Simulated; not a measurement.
# N4PtNa2, PBE: a self-consistent calculation at fixed positions

Program: an electronic-structure code (development build), plane waves with its own PAW datasets. The cell is a known structure type with other elements put in, at an estimated volume. It was generated, and needn't be a real material.

## Input

Lengths are in Å, energies in eV and positions fractional. Keys for the starting density, mixing and convergence are left out.

```yaml
crystal:
  lattice:
    - [-2.728318, 2.728318, 3.52041]
    - [2.728318, -2.728318, 3.52041]
    - [2.728318, 2.728318, -3.52041]
  atoms:
    - { symbol: "N", position: [0.214, 0.214, 0.428] }
    - { symbol: "N", position: [0.214, 0.786, 0.0] }
    - { symbol: "N", position: [0.786, 0.786, 0.572] }
    - { symbol: "N", position: [0.786, 0.214, 0.0] }
    - { symbol: Pt, position: [0.0, 0.0, 0.0] }
    - { symbol: Na, position: [0.75, 0.25, 0.5] }
    - { symbol: Na, position: [0.25, 0.75, 0.5] }
kpoints:
  mp_grid: { grid: [4, 4, 5], shift: [0.0, 0.0, 0.5] }
magnetization:
  spin_polarized: false
scf:
  occupations: { method: cold, width: 0.0221 }
  lower_state_search: "off"
hamiltonian:
  pseudopotentials: { kind: paw }
  xc: pbe
basis:
  ecutwfc: 420
```

## Result

- Free energy: -17017.7227 eV per cell, -2431.1032 eV per atom (its zero depends on the PAW datasets)
- Energy extrapolated to zero smearing: -17017.7226 eV per cell
- Valence electrons: 56
- k-points at the start of the run: 27
- Spin: not polarised

Electrons near each atom are the smooth valence density's integral over a sphere (radii in Å: N 1.02, Pt 1.40, Na 1.40). The spheres may overlap, only waves up to 11 Å⁻¹ are summed, and the values aren't ionic charges.

| Atom | Electrons |
|---|---|
| N 1 | 5.11 |
| N 2 | 5.11 |
| N 3 | 5.11 |
| N 4 | 5.11 |
| Pt 5 | 20.21 |
| Na 6 | 8.29 |
| Na 7 | 8.29 |

Long-wave Fourier components of the smooth valence density, as its integral over the cell times exp(-iG·r), in electrons:

| h k l | d, Å | Re | Im |
|---|---|---|---|
| 1 0 -1 | 4.313 | 17.1 | 0.00 |
| 0 1 0 | 4.313 | 17.1 | 0.00 |
| 0 1 -1 | 4.313 | 17.1 | 0.00 |
| 1 0 0 | 4.313 | 17.1 | 0.00 |
| 1 -1 0 | 3.858 | -0.84 | 0.00 |
| 0 0 1 | 3.858 | -0.84 | 0.00 |
| 1 1 -1 | 3.520 | 13.2 | 0.00 |
| 1 -1 1 | 2.728 | 11.3 | 0.00 |
| 1 -1 -1 | 2.728 | 11.3 | 0.00 |
| 0 2 -1 | 2.601 | 22.2 | 0.00 |
| 1 1 -2 | 2.601 | 22.2 | 0.00 |
| 2 0 -1 | 2.601 | 22.2 | 0.00 |
| 1 1 0 | 2.601 | 22.2 | 0.00 |
| 2 -1 -1 | 2.306 | 5.89 | 0.00 |

This state isn't known to be the ground state.
